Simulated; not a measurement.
# Br6Zr2K2, r2SCAN: a self-consistent calculation at fixed positions

Program: an electronic-structure code (development build), plane waves with its own PAW datasets. The cell is a known structure type with other elements put in, at an estimated volume. It was generated, and needn't be a real material.

## Input

Lengths are in Å, energies in eV and positions fractional. Keys for the starting density, mixing and convergence are left out.

```yaml
crystal:
  lattice:
    - [3.847443, 6.663967, 0.0]
    - [-3.847443, 6.663967, 0.0]
    - [0.0, 0.0, 6.389289]
  atoms:
    - { symbol: Br, position: [0.163, 0.163, 0.25] }
    - { symbol: Br, position: [0.837, 0.326, 0.75] }
    - { symbol: Br, position: [0.674, 0.163, 0.25] }
    - { symbol: Br, position: [0.837, 0.837, 0.75] }
    - { symbol: Br, position: [0.163, 0.674, 0.25] }
    - { symbol: Br, position: [0.326, 0.837, 0.75] }
    - { symbol: Zr, position: [0.0, 0.0, 0.0] }
    - { symbol: Zr, position: [0.0, 0.0, 0.5] }
    - { symbol: K, position: [0.3333, 0.3334, 0.75] }
    - { symbol: K, position: [0.6666, 0.6667, 0.25] }
kpoints:
  mp_grid: { grid: [3, 3, 3], shift: [0.0, 0.0, 0.0] }
magnetization:
  spin_polarized: false
scf:
  occupations: { method: fermi_dirac, width: 0.0262 }
  lower_state_search: "off"
hamiltonian:
  pseudopotentials: { kind: paw }
  xc: r2scan
basis:
  ecutwfc: 500
```

## Result

- Free energy: -28246.5570 eV per cell, -2824.6557 eV per atom (its zero depends on the PAW datasets)
- Energy extrapolated to zero smearing: -28246.5470 eV per cell
- Valence electrons: 84
- k-points at the start of the run: 8
- Spin: not polarised

Electrons near each atom are the smooth valence density's integral over a sphere (radii in Å: Br 1.40, Zr 1.40, K 1.40). The spheres may overlap, only waves up to 11 Å⁻¹ are summed, and the values aren't ionic charges.

| Atom | Electrons |
|---|---|
| Br 1 | 6.20 |
| Br 2 | 6.20 |
| Br 3 | 6.20 |
| Br 4 | 6.20 |
| Br 5 | 6.20 |
| Br 6 | 6.20 |
| Zr 7 | 10.15 |
| Zr 8 | 10.15 |
| K 9 | 7.76 |
| K 10 | 7.76 |

Long-wave Fourier components of the smooth valence density, as its integral over the cell times exp(-iG·r), in electrons:

| h k l | d, Å | Re | Im |
|---|---|---|---|
| 1 1 0 | 6.664 | 19.5 | 0.00 |
| 1 0 0 | 6.664 | 19.5 | 0.00 |
| 0 1 0 | 6.664 | 19.5 | 0.00 |
| 1 1 1 | 4.612 | -3.43 | 0.00 |
| 1 1 -1 | 4.612 | 3.43 | 0.00 |
| 0 1 1 | 4.612 | 3.42 | 0.00 |
| 0 1 -1 | 4.612 | -3.42 | 0.00 |
| 1 0 1 | 4.612 | 3.42 | 0.00 |
| 1 0 -1 | 4.612 | -3.42 | 0.00 |
| 2 1 0 | 3.847 | 18.9 | 0.00 |
| 1 2 0 | 3.847 | 18.9 | 0.00 |
| 1 -1 0 | 3.847 | 18.9 | 0.01 |
| 2 2 0 | 3.332 | -2.26 | 0.00 |
| 2 0 0 | 3.332 | -2.25 | 0.00 |

This state isn't known to be the ground state.
